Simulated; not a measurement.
# PbF3Cs, a composed functional: a self-consistent calculation at fixed positions

Program: an electronic-structure code (development build), plane waves with its own PAW datasets. The cell matches entry 1542035 of the Crystallography Open Database, at 1.024 times its volume per atom.

## Input

Lengths are in Å, energies in eV and positions fractional. Keys for the starting density, mixing and convergence are left out.

```yaml
crystal:
  lattice:
    - [4.83896113, 0.0, 0.0]
    - [0.0, 4.83896113, 0.0]
    - [0.0, 0.0, 4.83896113]
  atoms:
    - { symbol: Pb, position: [0.0, 0.0, 0.0] }
    - { symbol: F, position: [0.5, 0.0, 0.0] }
    - { symbol: F, position: [0.0, 0.5, 0.0] }
    - { symbol: F, position: [0.0, 0.0, 0.5] }
    - { symbol: Cs, position: [0.5, 0.5, 0.5] }
kpoints:
  mp_grid: { grid: [4, 4, 4], shift: [0.0, 0.0, 0.0] }
magnetization:
  spin_polarized: false
scf:
  occupations: { method: fermi_dirac }
  lower_state_search: "off"
hamiltonian:
  pseudopotentials: { kind: paw }
  xc: { exchange: rpbe, correlation: lda }
basis:
  ecutwfc: 420
```

## Result

- Free energy: -20226.6161 eV per cell, -4045.3232 eV per atom (its zero depends on the PAW datasets)
- Energy extrapolated to zero smearing: -20226.6161 eV per cell
- Valence electrons: 44
- k-points at the start of the run: 10
- Spin: not polarised

Electrons near each atom are the smooth valence density's integral over a sphere (radii in Å: Pb 1.40, F 0.96, Cs 1.40). The spheres may overlap, only waves up to 11 Å⁻¹ are summed, and the values aren't ionic charges.

| Atom | Electrons |
|---|---|
| Pb 1 | 11.84 |
| F 2 | 6.71 |
| F 3 | 6.71 |
| F 4 | 6.71 |
| Cs 5 | 6.71 |

Long-wave Fourier components of the smooth valence density, as its integral over the cell times exp(-iG·r), in electrons:

| h k l | d, Å | Re | Im |
|---|---|---|---|
| 0 0 1 | 4.839 | 11.4 | 0.00 |
| 0 1 0 | 4.839 | 11.4 | 0.00 |
| 1 0 0 | 4.839 | 11.4 | 0.00 |
| 0 1 1 | 3.422 | 6.28 | 0.00 |
| 0 1 -1 | 3.422 | 6.28 | 0.00 |
| 1 0 1 | 3.422 | 6.28 | 0.00 |
| 1 0 -1 | 3.422 | 6.28 | 0.00 |
| 1 1 0 | 3.422 | 6.28 | 0.00 |
| 1 -1 0 | 3.422 | 6.28 | 0.00 |
| 1 1 1 | 2.794 | -11.6 | 0.00 |
| 1 1 -1 | 2.794 | -11.6 | 0.00 |
| 1 -1 1 | 2.794 | -11.6 | 0.00 |
| 1 -1 -1 | 2.794 | -11.6 | 0.00 |
| 0 0 2 | 2.420 | 22.0 | 0.00 |

This state isn't known to be the ground state.
